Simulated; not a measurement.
# CoMn, PBEsol: a self-consistent calculation at fixed positions

Program: an electronic-structure code (development build), plane waves with its own PAW datasets. The cell is a known structure type with other elements put in, at an estimated volume. It was generated, and needn't be a real material.

## Input

Lengths are in Å, energies in eV and positions fractional. Keys for the starting density, mixing and convergence are left out.

```yaml
crystal:
  lattice:
    - [2.61304025, 0.0, 0.0]
    - [-1.30652013, 2.26295924, 0.0]
    - [0.0, 0.0, 4.23312521]
  atoms:
    - { symbol: Co, position: [0.333333333, 0.666666667, 0.25], spin: 2.86, spin_axis: [0.0, 0.0, 1.0] }
    - { symbol: Mn, position: [0.666666667, 0.333333333, 0.75], spin: 4.29, spin_axis: [0.86603, 0.0, -0.5] }
kpoints:
  mp_grid: { grid: [8, 8, 4], shift: [0.0, 0.0, 0.5] }
magnetization:
  noncollinear: true
  spin_orbit: false
scf:
  occupations: { method: fermi_dirac }
hamiltonian:
  pseudopotentials: { kind: paw }
  xc: pbesol
basis:
  ecutwfc: 420
```

## Result

The moments were held by a constraint that the input above leaves out: spin_locking {"lock_directions": true}.

- Free energy: -8961.1055 eV per cell, -4480.5528 eV per atom (its zero depends on the PAW datasets)
- Energy extrapolated to zero smearing: -8961.0492 eV per cell
- Valence electrons: 32
- k-points at the start of the run: 20
- Spin: spinor wavefunctions
- Total spin moment of the cell: about (1.0, 0.0, 0.5) μB

Electrons near each atom are the smooth valence density's integral over a sphere (radii in Å: Co 1.39, Mn 1.40). The spheres may overlap, only waves up to 11 Å⁻¹ are summed, and the values aren't ionic charges. The spin moments are the program's own, under a smooth weight round each atom that overlaps its neighbours', so an atom can show some of a neighbour's spin and they needn't add up to the total.

| Atom | Electrons | Spin moment (x, y, z), μB |
|---|---|---|
| Co 1 | 16.74 | 0.01, 0.00, 1.10 |
| Mn 2 | 14.71 | 0.98, 0.00, -0.56 |

Long-wave Fourier components of the smooth valence density, as its integral over the cell times exp(-iG·r), in electrons:

| h k l | d, Å | Re | Im |
|---|---|---|---|
| 0 0 1 | 4.233 | 0.00 | -2.15 |
| 1 0 0 | 2.263 | -9.42 | -1.87 |
| 1 -1 0 | 2.263 | -9.42 | 1.87 |
| 0 1 0 | 2.263 | -9.42 | 1.87 |
| 0 0 2 | 2.117 | -17.8 | 0.00 |
| 1 0 1 | 1.996 | -14.6 | 1.04 |
| 1 0 -1 | 1.996 | 14.6 | -1.04 |
| 1 -1 1 | 1.996 | 14.6 | 1.04 |
| 1 -1 -1 | 1.996 | -14.6 | -1.04 |
| 0 1 1 | 1.996 | 14.6 | 1.04 |
| 0 1 -1 | 1.996 | -14.6 | -1.04 |
| 0 1 2 | 1.546 | 6.38 | -1.64 |
| 0 1 -2 | 1.546 | 6.38 | -1.64 |
| 1 0 2 | 1.546 | 6.38 | 1.64 |
